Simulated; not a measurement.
# I8B2, r2SCAN: a self-consistent calculation at fixed positions

Program: an electronic-structure code (development build), plane waves with its own PAW datasets. The cell is a known structure type with other elements put in, then strained and with its atoms displaced. It was generated, and needn't be a real material.

## Input

Lengths are in Å, energies in eV and positions fractional. Keys for the starting density, mixing and convergence are left out.

```yaml
crystal:
  lattice:
    - [5.426541, 0.019197, 0.047533]
    - [0.019197, 5.424348, 0.013609]
    - [0.099469, 0.028479, 11.540842]
  atoms:
    - { symbol: I, position: [0.003872, 0.992345, 0.003123] }
    - { symbol: I, position: [0.498803, 0.496073, 0.99756] }
    - { symbol: I, position: [0.994876, 0.497863, 0.48672] }
    - { symbol: I, position: [0.502829, 0.997856, 0.522986] }
    - { symbol: B, position: [0.992193, 0.489838, 0.164325] }
    - { symbol: B, position: [0.5095, 0.007448, 0.833325] }
    - { symbol: I, position: [0.992619, 0.975798, 0.305435] }
    - { symbol: I, position: [0.502649, 0.486613, 0.30376] }
    - { symbol: I, position: [0.484054, 0.488501, 0.692783] }
    - { symbol: I, position: [0.993664, 0.008971, 0.68979] }
kpoints:
  mp_grid: { grid: [4, 4, 2], shift: [0.0, 0.0, 0.5] }
magnetization:
  spin_polarized: false
scf:
  occupations: { method: fermi_dirac }
  lower_state_search: "off"
hamiltonian:
  pseudopotentials: { kind: paw }
  xc: r2scan
basis:
  ecutwfc: 500
```

## Result

- Free energy: -60526.1960 eV per cell, -6052.6196 eV per atom (its zero depends on the PAW datasets)
- Energy extrapolated to zero smearing: -60526.0077 eV per cell
- Valence electrons: 142
- k-points at the start of the run: 16
- Spin: not polarised

Electrons near each atom are the smooth valence density's integral over a sphere (radii in Å: I 1.40, B 1.15). The spheres may overlap, only waves up to 11 Å⁻¹ are summed, and the values aren't ionic charges.

| Atom | Electrons |
|---|---|
| I 1 | 14.94 |
| I 2 | 14.94 |
| I 3 | 14.94 |
| I 4 | 14.94 |
| B 5 | 1.84 |
| B 6 | 1.83 |
| I 7 | 14.93 |
| I 8 | 14.94 |
| I 9 | 14.93 |
| I 10 | 14.94 |

Long-wave Fourier components of the smooth valence density, as its integral over the cell times exp(-iG·r), in electrons:

| h k l | d, Å | Re | Im |
|---|---|---|---|
| 0 0 1 | 11.539 | -19.6 | 0.63 |
| 0 0 2 | 5.770 | 11.1 | -2.97 |
| 1 0 0 | 5.426 | 0.04 | 0.53 |
| 0 1 0 | 5.424 | -0.12 | -0.76 |
| 1 0 1 | 4.943 | 1.10 | -7.95 |
| 0 1 1 | 4.918 | 2.16 | 6.58 |
| 0 1 -1 | 4.900 | -2.70 | -5.55 |
| 1 0 -1 | 4.878 | -2.00 | 5.87 |
| 1 0 2 | 3.987 | -0.15 | 1.67 |
| 0 1 2 | 3.962 | -1.36 | -2.80 |
| 0 1 -2 | 3.942 | 1.64 | 4.62 |
| 1 0 -2 | 3.919 | 1.80 | -1.51 |
| 1 1 0 | 3.850 | 44.6 | 5.22 |
| 0 0 3 | 3.846 | 40.7 | 3.50 |

This state isn't known to be the ground state.
